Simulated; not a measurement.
# GaMn3N, r2SCANh: a self-consistent calculation at fixed positions

Program: an electronic-structure code (development build), plane waves with its own PAW datasets. The cell is strained, with displaced atoms. It was generated, and needn't be a real material.

## Input

Lengths are in Å, energies in eV and positions fractional. Keys for the starting density, mixing and convergence are left out.

```yaml
crystal:
  lattice:
    - [4.020067, -0.026881, -0.026867]
    - [-0.026881, 3.936482, 0.03286]
    - [-0.026867, 0.03286, 3.936297]
  atoms:
    - { symbol: Ga, position: [0.989518, 0.019457, 0.034096] }
    - { symbol: Mn, position: [0.026548, 0.486675, 0.521285], spin: 4.5 }
    - { symbol: Mn, position: [0.511216, 0.005928, 0.512712], spin: -4.5 }
    - { symbol: Mn, position: [0.513402, 0.484257, 0.012421], spin: 4.5 }
    - { symbol: "N", position: [0.514607, 0.4858, 0.468133] }
kpoints:
  mp_grid: { grid: [3, 3, 3], shift: [0, 0, 0] }
magnetization:
  spin_polarized: true
scf:
  occupations: { method: fermi_dirac }
hamiltonian:
  pseudopotentials: { kind: paw }
  xc: r2scanh
basis:
  ecutwfc: 500
```

## Result

The hybrid ran on the mesh above. Its free energy and density were then corrected to a 5×5×5 mesh, by adding the change that an r2SCAN run showed between the two meshes.

- Free energy: -15885.9530 eV per cell, -3177.1906 eV per atom (its zero depends on the PAW datasets)
- Valence electrons: 63
- k-points at the start of the run: 14
- Spin: collinear
- Total spin moment of the cell: about 3.5 μB

Electrons near each atom are the smooth valence density's integral over a sphere (radii in Å: Ga 1.40, Mn 1.40, N 1.02). The spheres may overlap, only waves up to 11 Å⁻¹ are summed, and the values aren't ionic charges. The spin moments are the program's own, from other spheres that don't overlap.

| Atom | Electrons | Spin moment, μB |
|---|---|---|
| Ga 1 | 12.18 | -0.11 |
| Mn 2 | 14.63 | 3.27 |
| Mn 3 | 14.77 | -3.25 |
| Mn 4 | 14.92 | 2.95 |
| N 5 | 5.25 | -0.03 |

Long-wave Fourier components of the smooth valence density, as the integral over the cell of the density times exp(-iG·r), in electrons:

| h k l | d, Å | Re | Im |
|---|---|---|---|
| 1 0 0 | 4.019 | -5.65 | 0.92 |
| 0 1 0 | 3.936 | -5.43 | -4.26 |
| 0 0 1 | 3.936 | -5.53 | -1.40 |
| 1 -1 0 | 2.831 | 2.00 | 2.05 |
| 1 0 -1 | 2.831 | 1.55 | 1.97 |
| 0 1 1 | 2.806 | 1.47 | -1.49 |
| 1 1 0 | 2.794 | 2.11 | 1.55 |
| 1 0 1 | 2.793 | 2.36 | 2.16 |
| 0 1 -1 | 2.760 | 1.87 | 0.41 |
| 1 -1 -1 | 2.322 | 30.4 | 2.53 |
| 1 1 1 | 2.281 | 29.9 | -6.52 |
| 1 -1 1 | 2.275 | 29.5 | -6.59 |
| 1 1 -1 | 2.275 | 30.4 | 2.72 |
| 2 0 0 | 2.010 | 31.1 | -4.30 |

This state isn't known to be the ground state. The atoms' spin moments are those before the correction to the finer mesh.
